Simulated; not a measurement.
# Mn2V4O8, PBE: a self-consistent calculation at fixed positions

Program: an electronic-structure code (development build), plane waves with its own PAW datasets. The cell is disordered. It was generated, and needn't be a real material.

## Input

Lengths are in Å, energies in eV and positions fractional. Keys for the starting density, mixing and convergence are left out.

```yaml
crystal:
  lattice:
    - [6.33958, 2.766934, 0.743607]
    - [-0.636035, 4.282322, 0.453684]
    - [-1.267234, -0.774557, 5.793127]
  atoms:
    - { symbol: Mn, position: [0.468562, 0.940744, 0.810007] }
    - { symbol: Mn, position: [0.646495, 0.602717, 0.19422] }
    - { symbol: V, position: [0.215296, 0.556526, 0.734295] }
    - { symbol: V, position: [0.026657, 0.236768, 0.397103] }
    - { symbol: V, position: [0.976721, 0.769148, 0.081622] }
    - { symbol: V, position: [0.63536, 0.364579, 0.616478] }
    - { symbol: O, position: [0.409469, 0.260896, 0.114234] }
    - { symbol: O, position: [0.31772, 0.700638, 0.096782] }
    - { symbol: O, position: [0.685822, 0.177027, 0.988655] }
    - { symbol: O, position: [0.756178, 0.81192, 0.662521] }
    - { symbol: O, position: [0.79016, 0.946492, 0.37936] }
    - { symbol: O, position: [0.159154, 0.245014, 0.043077] }
    - { symbol: O, position: [0.418086, 0.929909, 0.372528] }
    - { symbol: O, position: [0.901381, 0.338512, 0.901473] }
kpoints:
  mp_grid: { grid: [3, 4, 3], shift: [0.5, 0.0, 0.5] }
magnetization:
  spin_polarized: false
scf:
  occupations: { method: fermi_dirac }
  lower_state_search: "off"
hamiltonian:
  pseudopotentials: { kind: paw }
  xc: pbe
basis:
  ecutwfc: 420
```

## Result

- Free energy: -23960.4942 eV per cell, -1711.4639 eV per atom (its zero depends on the PAW datasets)
- Energy extrapolated to zero smearing: -23960.1506 eV per cell
- Valence electrons: 130
- k-points at the start of the run: 19
- Spin: not polarised

Electrons near each atom are the smooth valence density's integral over a sphere (radii in Å: Mn 1.40, V 1.40, O 0.95). The spheres may overlap, only waves up to 11 Å⁻¹ are summed, and the values aren't ionic charges.

| Atom | Electrons |
|---|---|
| Mn 1 | 14.23 |
| Mn 2 | 14.24 |
| V 3 | 11.72 |
| V 4 | 11.69 |
| V 5 | 11.79 |
| V 6 | 11.73 |
| O 7 | 5.35 |
| O 8 | 5.42 |
| O 9 | 5.47 |
| O 10 | 5.42 |
| O 11 | 5.42 |
| O 12 | 5.43 |
| O 13 | 5.33 |
| O 14 | 5.43 |

Long-wave Fourier components of the smooth valence density, as its integral over the cell times exp(-iG·r), in electrons:

| h k l | d, Å | Re | Im |
|---|---|---|---|
| 1 0 0 | 6.627 | -8.94 | 9.23 |
| 0 0 1 | 5.915 | 14.0 | -1.40 |
| 1 0 -1 | 4.777 | -5.97 | 2.68 |
| 0 1 0 | 4.188 | -3.16 | 2.11 |
| 1 0 1 | 4.121 | 5.05 | -16.1 |
| 1 1 0 | 4.078 | -5.91 | -5.97 |
| 0 1 1 | 3.492 | 0.67 | 6.72 |
| 1 1 -1 | 3.434 | 8.17 | 8.36 |
| 0 1 -1 | 3.348 | -4.53 | 7.03 |
| 2 0 0 | 3.313 | 3.74 | -7.92 |
| 1 1 1 | 3.285 | -14.9 | 3.84 |
| 1 -1 0 | 3.171 | -4.98 | 6.33 |
| 2 0 -1 | 3.092 | 3.25 | 13.0 |
| 2 1 0 | 3.031 | 5.21 | 15.4 |

This state isn't known to be the ground state.
